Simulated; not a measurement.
# Cu4Sn5Sm2, PBE: a self-consistent calculation at fixed positions

Program: an electronic-structure code (development build), plane waves with its own PAW datasets. The cell is strained, with displaced atoms. It was generated, and needn't be a real material.

## Input

Lengths are in Å, energies in eV and positions fractional. Keys for the starting density, mixing and convergence are left out.

```yaml
crystal:
  lattice:
    - [-0.011966, 4.452276, -0.012445]
    - [4.377537, -0.011966, 0.035104]
    - [2.083467, 2.255364, -12.304237]
  atoms:
    - { symbol: Cu, position: [0.457021, 0.444868, 0.110116] }
    - { symbol: Sn, position: [0.158555, 0.165135, 0.695168] }
    - { symbol: Cu, position: [0.538391, 0.533725, 0.917017] }
    - { symbol: Sm, position: [0.676712, 0.688837, 0.628909] }
    - { symbol: Sm, position: [0.975645, 0.976339, 0.00163] }
    - { symbol: Sn, position: [0.292644, 0.796173, 0.413809] }
    - { symbol: Sn, position: [0.792399, 0.29847, 0.412917] }
    - { symbol: Sn, position: [0.40528, 0.910012, 0.198986] }
    - { symbol: Sn, position: [0.912655, 0.424915, 0.1953] }
    - { symbol: Cu, position: [0.073349, 0.579809, 0.8152] }
    - { symbol: Cu, position: [0.591498, 0.123181, 0.807367] }
kpoints:
  mp_grid: { grid: [4, 4, 2], shift: [0.0, 0.5, 0.5] }
magnetization:
  spin_polarized: false
scf:
  occupations: { method: fermi_dirac }
  lower_state_search: "off"
hamiltonian:
  pseudopotentials: { kind: paw }
  xc: pbe
basis:
  ecutwfc: 420
```

## Result

- Free energy: -73103.3352 eV per cell, -6645.7577 eV per atom (its zero depends on the PAW datasets)
- Energy extrapolated to zero smearing: -73102.4900 eV per cell
- Valence electrons: 178
- k-points at the start of the run: 16
- Spin: not polarised

Electrons near each atom are the smooth valence density's integral over a sphere (radii in Å: Cu 1.40, Sn 1.40, Sm 1.40). The spheres may overlap, only waves up to 11 Å⁻¹ are summed, and the values aren't ionic charges.

| Atom | Electrons |
|---|---|
| Cu 1 | 19.01 |
| Sn 2 | 12.44 |
| Cu 3 | 18.52 |
| Sm 4 | 13.73 |
| Sm 5 | 13.68 |
| Sn 6 | 12.29 |
| Sn 7 | 12.29 |
| Sn 8 | 12.50 |
| Sn 9 | 12.49 |
| Cu 10 | 18.54 |
| Cu 11 | 18.53 |

Long-wave Fourier components of the smooth valence density, as the integral over the cell of the density times exp(-iG·r), in electrons:

| h k l | d, Å | Re | Im |
|---|---|---|---|
| 0 0 1 | 12.314 | 30.5 | 16.2 |
| 0 0 2 | 6.157 | -17.4 | 7.66 |
| 1 0 1 | 4.386 | -18.0 | 2.12 |
| 1 0 0 | 4.377 | -18.9 | 4.00 |
| 0 1 0 | 4.322 | -22.7 | -1.59 |
| 0 1 1 | 4.298 | -15.5 | -2.76 |
| 0 0 3 | 4.105 | -25.1 | -18.8 |
| 1 0 2 | 3.923 | -7.63 | 11.4 |
| 1 0 -1 | 3.905 | -6.46 | -5.85 |
| 0 1 -1 | 3.888 | -15.4 | -6.20 |
| 0 1 2 | 3.837 | -4.51 | 10.4 |
| 1 0 3 | 3.312 | 0.93 | -3.51 |
| 0 1 -2 | 3.298 | -1.16 | 10.3 |
| 1 0 -2 | 3.294 | -0.05 | 2.85 |

This state isn't known to be the ground state. Spin polarisation was switched off, and a magnetic state may lie much lower.
